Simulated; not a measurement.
# BaMg2Li2Si2, a composed functional: a self-consistent calculation at fixed positions

Program: an electronic-structure code (development build), plane waves with its own PAW datasets. The cell is a slab in vacuum. It was generated, and needn't be a real material.

## Input

Lengths are in Å, energies in eV and positions fractional. Keys for the starting density, mixing and convergence are left out.

```yaml
crystal:
  lattice:
    - [4.52142, 0.0, 0.0]
    - [2.315421, -8.824542, 0.0]
    - [0.0, 0.0, 13.384697]
  atoms:
    - { symbol: Ba, position: [0.61231, 0.940719, 0.23472] }
    - { symbol: Mg, position: [0.79268, 0.545501, 0.197505] }
    - { symbol: Mg, position: [0.425669, 0.332876, 0.274357] }
    - { symbol: Li, position: [0.454597, 0.27172, 0.073409] }
    - { symbol: Li, position: [0.247369, 0.679747, 0.10869] }
    - { symbol: Si, position: [0.999326, 0.223202, 0.153326] }
    - { symbol: Si, position: [0.743573, 0.712013, 0.00969] }
kpoints:
  mp_grid: { grid: [4, 2, 1], shift: [0.5, 0.0, 0.0] }
magnetization:
  spin_polarized: false
scf:
  occupations: { method: fermi_dirac }
  lower_state_search: "off"
hamiltonian:
  pseudopotentials: { kind: paw }
  xc: { exchange: r2scan, correlation: pbe }
basis:
  ecutwfc: 500
```

## Result

- Free energy: -11501.0572 eV per cell, -1643.0082 eV per atom (its zero depends on the PAW datasets)
- Energy extrapolated to zero smearing: -11500.9596 eV per cell
- Valence electrons: 44
- k-points at the start of the run: 4
- Spin: not polarised

Electrons near each atom are the smooth valence density's integral over a sphere (radii in Å: Ba 1.40, Mg 1.40, Li 1.40, Si 1.40). The spheres may overlap, only waves up to 11 Å⁻¹ are summed, and the values aren't ionic charges.

| Atom | Electrons |
|---|---|
| Ba 1 | 7.33 |
| Mg 2 | 8.81 |
| Mg 3 | 8.74 |
| Li 4 | 2.59 |
| Li 5 | 2.66 |
| Si 6 | 3.04 |
| Si 7 | 2.78 |

Long-wave Fourier components of the smooth valence density, as its integral over the cell times exp(-iG·r), in electrons:

| h k l | d, Å | Re | Im |
|---|---|---|---|
| 0 0 1 | 13.385 | 13.5 | -34.5 |
| 0 1 0 | 8.825 | -7.74 | -2.63 |
| 0 1 1 | 7.367 | -7.80 | 9.36 |
| 0 1 -1 | 7.367 | 1.87 | -2.75 |
| 0 0 2 | 6.692 | -19.4 | -12.5 |
| 0 1 2 | 5.332 | 5.49 | 9.00 |
| 0 1 -2 | 5.332 | 1.27 | 2.23 |
| 0 0 3 | 4.462 | -5.91 | 12.4 |
| 0 2 0 | 4.412 | -0.86 | 3.15 |
| 1 1 0 | 4.386 | -9.07 | 3.05 |
| 1 0 0 | 4.373 | -8.95 | 7.12 |
| 0 2 1 | 4.191 | 1.84 | -6.76 |
| 0 2 -1 | 4.191 | -7.34 | -1.60 |
| 1 1 1 | 4.168 | 0.41 | 4.85 |

This state isn't known to be the ground state.
